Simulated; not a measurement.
# Pt8La8In8, r2SCAN: a self-consistent calculation at fixed positions

Program: an electronic-structure code (development build), plane waves with its own PAW datasets. The cell is a slab in vacuum. It was generated, and needn't be a real material.

## Input

Lengths are in Å, energies in eV and positions fractional. Keys for the starting density, mixing and convergence are left out.

```yaml
crystal:
  lattice:
    - [8.001357, 0.0, 0.0]
    - [-0.003505, -4.642755, 0.0]
    - [0.0, 0.0, 30.82924925]
  atoms:
    - { symbol: Pt, position: [0.587257, 0.279381, 0.40486811] }
    - { symbol: Pt, position: [0.615792, 0.319368, 0.65496858] }
    - { symbol: Pt, position: [0.072701, 0.740765, 0.42813091] }
    - { symbol: Pt, position: [0.059918, 0.745484, 0.67183111] }
    - { symbol: Pt, position: [0.906611, 0.254037, 0.28035783] }
    - { symbol: Pt, position: [0.899619, 0.223811, 0.53518149] }
    - { symbol: Pt, position: [0.439547, 0.803403, 0.30557331] }
    - { symbol: Pt, position: [0.392256, 0.745214, 0.54242819] }
    - { symbol: La, position: [0.193351, 0.325552, 0.34884794] }
    - { symbol: La, position: [0.223061, 0.224492, 0.58711179] }
    - { symbol: La, position: [0.696696, 0.806664, 0.47931945] }
    - { symbol: La, position: [0.6791, 0.751922, 0.72132903] }
    - { symbol: La, position: [0.295384, 0.273707, 0.47128655] }
    - { symbol: La, position: [0.298254, 0.246353, 0.72428781] }
    - { symbol: La, position: [0.816581, 0.740556, 0.35356435] }
    - { symbol: La, position: [0.785841, 0.813578, 0.60153893] }
    - { symbol: In, position: [0.919819, 0.32043, 0.4305038] }
    - { symbol: In, position: [0.944115, 0.272901, 0.6858034] }
    - { symbol: In, position: [0.419174, 0.765112, 0.39248629] }
    - { symbol: In, position: [0.423665, 0.718398, 0.64631742] }
    - { symbol: In, position: [0.579372, 0.289324, 0.31592714] }
    - { symbol: In, position: [0.567949, 0.240799, 0.56144222] }
    - { symbol: In, position: [0.074242, 0.774644, 0.2757122] }
    - { symbol: In, position: [0.117471, 0.76744, 0.52759892] }
kpoints:
  mp_grid: { grid: [3, 4, 1], shift: [0.0, 0.0, 0.0] }
magnetization:
  spin_polarized: false
scf:
  occupations: { method: gaussian, width: 0.2624 }
  lower_state_search: "off"
hamiltonian:
  pseudopotentials: { kind: paw }
  xc: r2scan
efield:
  axis: 3
  dipole_correction: true
  amplitude: 0.255
basis:
  ecutwfc: 500
```

## Result

- Free energy: -195319.4176 eV per cell, -8138.3091 eV per atom (its zero depends on the PAW datasets)
- Energy extrapolated to zero smearing: -195319.0838 eV per cell
- Valence electrons: 336
- k-points at the start of the run: 7
- Spin: not polarised

Electrons near each atom are the smooth valence density's integral over a sphere (radii in Å: Pt 1.40, La 1.40, In 1.40). The spheres may overlap, only waves up to 11 Å⁻¹ are summed, and the values aren't ionic charges.

| Atom | Electrons |
|---|---|
| Pt 1 | 17.08 |
| Pt 2 | 17.14 |
| Pt 3 | 17.18 |
| Pt 4 | 17.06 |
| Pt 5 | 16.95 |
| Pt 6 | 17.03 |
| Pt 7 | 17.03 |
| Pt 8 | 17.35 |
| La 9 | 8.22 |
| La 10 | 8.33 |
| La 11 | 8.17 |
| La 12 | 8.21 |
| La 13 | 8.23 |
| La 14 | 8.13 |
| La 15 | 8.23 |
| La 16 | 8.26 |
| In 17 | 11.88 |
| In 18 | 11.79 |
| In 19 | 11.68 |
| In 20 | 11.71 |
| In 21 | 11.69 |
| In 22 | 11.75 |
| In 23 | 11.50 |
| In 24 | 11.99 |

Long-wave Fourier components of the smooth valence density, as its integral over the cell times exp(-iG·r), in electrons:

| h k l | d, Å | Re | Im |
|---|---|---|---|
| 0 0 1 | 30.829 | -217 | -9.33 |
| 0 0 2 | 15.415 | 3.47 | 1.35 |
| 0 0 3 | 10.276 | 74.5 | 10.8 |
| 1 0 0 | 8.001 | -0.36 | 3.71 |
| 1 0 1 | 7.745 | 3.86 | -3.06 |
| 1 0 -1 | 7.745 | 4.41 | 3.69 |
| 0 0 4 | 7.707 | -5.83 | -5.12 |
| 1 0 2 | 7.102 | -1.60 | -10.6 |
| 1 0 -2 | 7.102 | -3.76 | -5.24 |
| 1 0 3 | 6.313 | -15.4 | 9.85 |
| 1 0 -3 | 6.313 | -16.4 | 12.2 |
| 0 0 5 | 6.166 | -46.9 | -6.73 |
| 1 0 4 | 5.551 | 26.5 | 16.1 |
| 1 0 -4 | 5.551 | 37.7 | -30.5 |

This state isn't known to be the ground state.
